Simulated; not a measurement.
# W2Cl4, PBE0: a self-consistent calculation at fixed positions

Program: an electronic-structure code (development build), plane waves with its own PAW datasets. The cell is a known structure type with other elements put in, at an estimated volume. It was generated, and needn't be a real material.

## Input

Lengths are in Å, energies in eV and positions fractional. Keys for the starting density, mixing and convergence are left out.

```yaml
crystal:
  lattice:
    - [6.37531015, 0.0, 0.0]
    - [0.0, 6.37531015, 0.0]
    - [0.0, 0.0, 3.63366393]
  atoms:
    - { symbol: W, position: [0.0, 0.0, 0.0], spin: 1.0 }
    - { symbol: W, position: [0.5, 0.5, 0.5], spin: 1.0 }
    - { symbol: Cl, position: [0.3, 0.3, 0.0] }
    - { symbol: Cl, position: [0.2, 0.8, 0.5] }
    - { symbol: Cl, position: [0.7, 0.7, 0.0] }
    - { symbol: Cl, position: [0.8, 0.2, 0.5] }
kpoints:
  mp_grid: { grid: [3, 3, 5], shift: [0, 0, 0] }
magnetization:
  spin_polarized: true
scf:
  occupations: { method: fermi_dirac, width: 0.1374 }
hamiltonian:
  pseudopotentials: { kind: paw }
  xc: pbe0
basis:
  ecutwfc: 420
```

## Result

- Free energy: -25086.6983 eV per cell, -4181.1164 eV per atom (its zero depends on the PAW datasets)
- Energy extrapolated to zero smearing: -25086.6962 eV per cell
- Valence electrons: 56
- k-points at the start of the run: 9
- Spin: collinear
- Total spin moment of the cell: about 0.0 μB

Electrons near each atom are the smooth valence density's integral over a sphere (radii in Å: W 1.40, Cl 1.28). The spheres may overlap, only waves up to 11 Å⁻¹ are summed, and the values aren't ionic charges. The spin moments are the program's own, from other spheres that don't overlap.

| Atom | Electrons | Spin moment, μB |
|---|---|---|
| W 1 | 12.11 | -2.23 |
| W 2 | 12.11 | 2.23 |
| Cl 3 | 6.29 | -0.01 |
| Cl 4 | 6.29 | 0.01 |
| Cl 5 | 6.29 | -0.01 |
| Cl 6 | 6.29 | 0.01 |

Long-wave Fourier components of the smooth valence density, as its integral over the cell times exp(-iG·r), in electrons:

| h k l | d, Å | Re | Im |
|---|---|---|---|
| 1 1 0 | 4.508 | 22.2 | 0.00 |
| 1 -1 0 | 4.508 | 22.2 | 0.00 |
| 0 2 0 | 3.188 | 3.55 | 0.00 |
| 2 0 0 | 3.188 | 3.55 | 0.00 |
| 0 1 1 | 3.157 | 10.8 | 0.00 |
| 0 1 -1 | 3.157 | 10.8 | 0.00 |
| 1 0 1 | 3.157 | 10.8 | 0.00 |
| 1 0 -1 | 3.157 | 10.8 | 0.00 |
| 1 2 0 | 2.851 | 7.16 | 0.00 |
| 1 -2 0 | 2.851 | -7.16 | 0.00 |
| 2 1 0 | 2.851 | 7.16 | 0.00 |
| 2 -1 0 | 2.851 | -7.16 | 0.00 |
| 1 1 1 | 2.829 | -11.6 | 0.00 |
| 1 1 -1 | 2.829 | -11.6 | 0.00 |

This state isn't known to be the ground state.
